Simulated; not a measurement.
# Ag2Cd4Ge2S8, a composed functional: a self-consistent calculation at fixed positions

Program: an electronic-structure code (development build), plane waves with its own PAW datasets. The cell is a known structure type with other elements put in, then strained and with its atoms displaced. It was generated, and needn't be a real material.

## Input

Lengths are in Å, energies in eV and positions fractional. Keys for the starting density, mixing and convergence are left out.

```yaml
crystal:
  lattice:
    - [8.262494, -0.016798, -0.064416]
    - [-0.014321, 6.869665, -0.00224]
    - [-0.052244, -0.002131, 6.640573]
  atoms:
    - { symbol: Ag, position: [0.010787, 0.384311, 0.50475] }
    - { symbol: Ag, position: [0.492078, 0.678419, 0.984255] }
    - { symbol: Cd, position: [0.28757, 0.805891, 0.499738] }
    - { symbol: Cd, position: [0.223769, 0.208049, 0.995219] }
    - { symbol: Cd, position: [0.734964, 0.811204, 0.514523] }
    - { symbol: Cd, position: [0.75915, 0.179648, 0.964388] }
    - { symbol: Ge, position: [0.527657, 0.333703, 0.490581] }
    - { symbol: Ge, position: [0.98659, 0.679648, 0.004132] }
    - { symbol: S, position: [0.272803, 0.184475, 0.370495] }
    - { symbol: S, position: [0.252203, 0.848291, 0.896998] }
    - { symbol: S, position: [0.754067, 0.176935, 0.422173] }
    - { symbol: S, position: [0.761063, 0.834184, 0.879242] }
    - { symbol: S, position: [0.012098, 0.680288, 0.349281] }
    - { symbol: S, position: [0.513932, 0.326826, 0.827349] }
    - { symbol: S, position: [0.510754, 0.625903, 0.401976] }
    - { symbol: S, position: [0.01029, 0.348484, 0.849411] }
kpoints:
  mp_grid: { grid: [2, 3, 3], shift: [0.0, 0.5, 0.0] }
magnetization:
  spin_polarized: false
scf:
  occupations: { method: gaussian, width: 0.1549 }
  lower_state_search: "off"
hamiltonian:
  pseudopotentials: { kind: paw }
  xc:
    exchange: { pbe: { weight: 1.0, kappa: 0.835, mu: 0.1244 } }
    correlation: pbe
basis:
  ecutwfc: 420
```

## Result

- Free energy: -63292.1327 eV per cell, -3955.7583 eV per atom (its zero depends on the PAW datasets)
- Energy extrapolated to zero smearing: -63292.0952 eV per cell
- Valence electrons: 194
- k-points at the start of the run: 10
- Spin: not polarised

Electrons near each atom are the smooth valence density's integral over a sphere (radii in Å: Ag 1.40, Cd 1.40, Ge 1.40, S 1.32). The spheres may overlap, only waves up to 11 Å⁻¹ are summed, and the values aren't ionic charges.

| Atom | Electrons |
|---|---|
| Ag 1 | 18.26 |
| Ag 2 | 18.05 |
| Cd 3 | 18.74 |
| Cd 4 | 18.90 |
| Cd 5 | 18.82 |
| Cd 6 | 18.76 |
| Ge 7 | 13.36 |
| Ge 8 | 12.92 |
| S 9 | 5.23 |
| S 10 | 5.31 |
| S 11 | 5.33 |
| S 12 | 5.45 |
| S 13 | 5.44 |
| S 14 | 5.38 |
| S 15 | 5.63 |
| S 16 | 5.58 |

Long-wave Fourier components of the smooth valence density, as its integral over the cell times exp(-iG·r), in electrons:

| h k l | d, Å | Re | Im |
|---|---|---|---|
| 1 0 0 | 8.262 | -2.12 | 1.95 |
| 0 1 0 | 6.870 | -7.90 | 3.44 |
| 0 0 1 | 6.640 | -2.34 | 9.49 |
| 1 -1 0 | 5.293 | -4.36 | 14.6 |
| 1 1 0 | 5.271 | -4.73 | -8.49 |
| 1 0 -1 | 5.216 | 8.94 | -1.24 |
| 1 0 1 | 5.136 | -3.79 | -4.01 |
| 0 1 -1 | 4.776 | 4.24 | -15.4 |
| 0 1 1 | 4.773 | 9.86 | -11.3 |
| 1 -1 -1 | 4.158 | 17.8 | 4.87 |
| 1 1 -1 | 4.150 | 4.62 | -2.19 |
| 2 0 0 | 4.131 | -9.06 | -1.92 |
| 1 -1 1 | 4.120 | 5.37 | 1.02 |
| 1 1 1 | 4.108 | 7.68 | 1.52 |

This state isn't known to be the ground state.
